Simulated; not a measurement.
# P8Ba6, r2SCAN: a self-consistent calculation at fixed positions

Program: an electronic-structure code (development build), plane waves with its own PAW datasets. The cell is a slab in vacuum. It was generated, and needn't be a real material.

## Input

Lengths are in Å, energies in eV and positions fractional. Keys for the starting density, mixing and convergence are left out.

```yaml
crystal:
  lattice:
    - [9.634464, 0.0, 0.0]
    - [1.003182, 7.94504, 0.0]
    - [0.0, 0.0, 17.706143]
  atoms:
    - { symbol: P, position: [0.927181, 0.413109, 0.12648] }
    - { symbol: P, position: [0.251483, 0.839861, 0.168285] }
    - { symbol: P, position: [0.534626, 0.456659, 0.301857] }
    - { symbol: P, position: [0.73924, 0.949516, 0.157526] }
    - { symbol: P, position: [0.150362, 0.049848, 0.24275] }
    - { symbol: P, position: [0.098583, 0.325454, 0.19404] }
    - { symbol: P, position: [0.655053, 0.894166, 0.266553] }
    - { symbol: P, position: [0.506465, 0.356655, 0.012986] }
    - { symbol: Ba, position: [0.178547, 0.556976, 0.045354] }
    - { symbol: Ba, position: [0.986583, 0.702797, 0.242672] }
    - { symbol: Ba, position: [0.819085, 0.212608, 0.268284] }
    - { symbol: Ba, position: [0.429053, 0.154518, 0.168084] }
    - { symbol: Ba, position: [0.042785, 0.047132, 0.063722] }
    - { symbol: Ba, position: [0.586405, 0.630493, 0.144969] }
kpoints:
  mp_grid: { grid: [2, 3, 1], shift: [0.0, 0.5, 0.0] }
magnetization:
  spin_polarized: false
scf:
  occupations: { method: methfessel_paxton, width: 0.0478 }
  lower_state_search: "off"
hamiltonian:
  pseudopotentials: { kind: paw }
  xc: r2scan
basis:
  ecutwfc: 500
```

## Result

- Free energy: -41865.7159 eV per cell, -2990.4083 eV per atom (its zero depends on the PAW datasets)
- Energy extrapolated to zero smearing: -41865.7150 eV per cell
- Valence electrons: 100
- k-points at the start of the run: 4
- Spin: not polarised

Electrons near each atom are the smooth valence density's integral over a sphere (radii in Å: P 1.39, Ba 1.40). The spheres may overlap, only waves up to 11 Å⁻¹ are summed, and the values aren't ionic charges.

| Atom | Electrons |
|---|---|
| P 1 | 4.68 |
| P 2 | 4.52 |
| P 3 | 4.03 |
| P 4 | 4.58 |
| P 5 | 4.50 |
| P 6 | 4.76 |
| P 7 | 4.43 |
| P 8 | 4.05 |
| Ba 9 | 7.35 |
| Ba 10 | 7.37 |
| Ba 11 | 7.40 |
| Ba 12 | 7.36 |
| Ba 13 | 7.37 |
| Ba 14 | 7.37 |

Long-wave Fourier components of the smooth valence density, as the integral over the cell of the density times exp(-iG·r), in electrons:

| h k l | d, Å | Re | Im |
|---|---|---|---|
| 0 0 1 | 17.706 | 41.1 | -72.8 |
| 1 0 0 | 9.559 | 6.76 | 0.00 |
| 0 0 2 | 8.853 | -26.1 | -38.4 |
| 1 0 1 | 8.411 | 9.03 | -14.2 |
| 1 0 -1 | 8.411 | -1.49 | -3.64 |
| 0 1 0 | 7.945 | -0.18 | -5.17 |
| 0 1 1 | 7.249 | -5.37 | -6.12 |
| 0 1 -1 | 7.249 | -0.96 | 2.34 |
| 1 1 0 | 6.525 | 5.71 | 2.32 |
| 1 0 2 | 6.495 | -8.18 | -15.5 |
| 1 0 -2 | 6.495 | 5.11 | -8.24 |
| 1 1 1 | 6.122 | 0.05 | 1.26 |
| 1 1 -1 | 6.122 | 3.48 | 2.80 |
| 0 1 2 | 5.913 | -7.38 | -2.61 |

This state isn't known to be the ground state.
